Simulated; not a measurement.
# CaO, r2SCAN: a self-consistent calculation at fixed positions

Program: an electronic-structure code (development build), plane waves with its own PAW datasets. The cell matches entry 9006700 of the Crystallography Open Database, at 0.998 times its volume per atom.

## Input

Lengths are in Å, energies in eV and positions fractional. Keys for the starting density, mixing and convergence are left out.

```yaml
crystal:
  lattice:
    - [0.0, 2.42654814, 2.42654814]
    - [2.42654814, 0.0, 2.42654814]
    - [2.42654814, 2.42654814, 0.0]
  atoms:
    - { symbol: Ca, position: [0.0, 0.0, 0.0] }
    - { symbol: O, position: [0.5, 0.5, 0.5] }
kpoints:
  mp_grid: { grid: [6, 6, 6], shift: [0.0, 0.0, 0.0] }
magnetization:
  spin_polarized: false
scf:
  occupations: { method: tetrahedron }
  lower_state_search: "off"
hamiltonian:
  pseudopotentials: { kind: paw }
  xc: r2scan
basis:
  ecutwfc: 500
```

## Result

- Free energy: -2394.0813 eV per cell, -1197.0406 eV per atom (its zero depends on the PAW datasets)
- Valence electrons: 16
- k-points at the start of the run: 16
- Spin: not polarised

Electrons near each atom are the smooth valence density's integral over a sphere (radii in Å: Ca 1.40, O 0.95). The spheres may overlap, only waves up to 11 Å⁻¹ are summed, and the values aren't ionic charges.

| Atom | Electrons |
|---|---|
| Ca 1 | 8.59 |
| O 2 | 5.68 |

Long-wave Fourier components of the smooth valence density, as its integral over the cell times exp(-iG·r), in electrons:

| h k l | d, Å | Re | Im |
|---|---|---|---|
| 0 0 1 | 2.802 | 0.94 | 0.00 |
| 0 1 0 | 2.802 | 0.94 | 0.00 |
| 1 0 0 | 2.802 | 0.94 | 0.00 |
| 1 1 1 | 2.802 | 0.94 | 0.00 |
| 0 1 1 | 2.426 | 8.51 | 0.00 |
| 1 0 1 | 2.426 | 8.51 | 0.00 |
| 1 1 0 | 2.426 | 8.51 | 0.00 |
| 1 2 1 | 1.716 | 5.03 | 0.00 |
| 2 1 1 | 1.716 | 5.03 | 0.00 |
| 0 1 -1 | 1.716 | 5.03 | 0.00 |
| 1 0 -1 | 1.716 | 5.03 | 0.00 |
| 1 1 2 | 1.716 | 5.03 | 0.00 |
| 1 -1 0 | 1.716 | 5.03 | 0.00 |
| 0 1 2 | 1.463 | 0.23 | 0.00 |

This state isn't known to be the ground state.
